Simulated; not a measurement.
# LaS2Rb, a composed functional: a self-consistent calculation at fixed positions

Program: an electronic-structure code (development build), plane waves with its own PAW datasets. The cell is strained, with displaced atoms. It was generated, and needn't be a real material.

## Input

Lengths are in Å, energies in eV and positions fractional. Keys for the starting density, mixing and convergence are left out.

```yaml
crystal:
  lattice:
    - [4.254075, 0.03105, -0.015961]
    - [-2.100148, 3.661635, 0.062659]
    - [-2.146471, 1.322528, 7.491579]
  atoms:
    - { symbol: La, position: [0.477312, 0.471304, 0.513658] }
    - { symbol: S, position: [0.292558, 0.869613, 0.702034] }
    - { symbol: S, position: [0.802512, 0.274692, 0.284238] }
    - { symbol: Rb, position: [0.97159, 0.993481, 0.99682] }
kpoints:
  mp_grid: { grid: [5, 5, 3], shift: [0.5, 0.0, 0.5] }
magnetization:
  spin_polarized: false
scf:
  occupations: { method: fermi_dirac }
  lower_state_search: "off"
hamiltonian:
  pseudopotentials: { kind: paw }
  xc: { exchange: r2scan, correlation: pbe }
basis:
  ecutwfc: 500
```

## Result

- Free energy: -11361.3689 eV per cell, -2840.3422 eV per atom (its zero depends on the PAW datasets)
- Energy extrapolated to zero smearing: -11361.3689 eV per cell
- Valence electrons: 32
- k-points at the start of the run: 38
- Spin: not polarised

Electrons near each atom are the smooth valence density's integral over a sphere (radii in Å: La 1.40, S 1.32, Rb 1.40). The spheres may overlap, only waves up to 11 Å⁻¹ are summed, and the values aren't ionic charges.

| Atom | Electrons |
|---|---|
| La 1 | 8.27 |
| S 2 | 5.57 |
| S 3 | 5.38 |
| Rb 4 | 7.51 |

Long-wave Fourier components of the smooth valence density, as its integral over the cell times exp(-iG·r), in electrons:

| h k l | d, Å | Re | Im |
|---|---|---|---|
| 0 0 1 | 7.463 | -4.05 | 0.72 |
| 0 0 2 | 3.731 | 4.22 | -1.27 |
| 1 0 0 | 3.661 | 0.10 | 0.07 |
| 1 -1 -1 | 3.623 | -0.62 | 0.30 |
| 0 1 0 | 3.610 | 1.98 | -1.69 |
| 0 1 1 | 3.524 | 3.72 | 3.61 |
| 1 0 -1 | 3.509 | 3.53 | 4.22 |
| 1 -1 0 | 3.455 | 3.52 | -0.50 |
| 1 0 1 | 3.102 | 13.9 | -0.34 |
| 1 -1 -2 | 3.093 | 14.2 | 1.39 |
| 0 1 -1 | 3.031 | 12.2 | -1.15 |
| 0 1 2 | 2.884 | 1.22 | -0.16 |
| 1 0 -2 | 2.843 | 2.54 | -1.50 |
| 1 -1 1 | 2.803 | 2.85 | 1.57 |

This state isn't known to be the ground state.
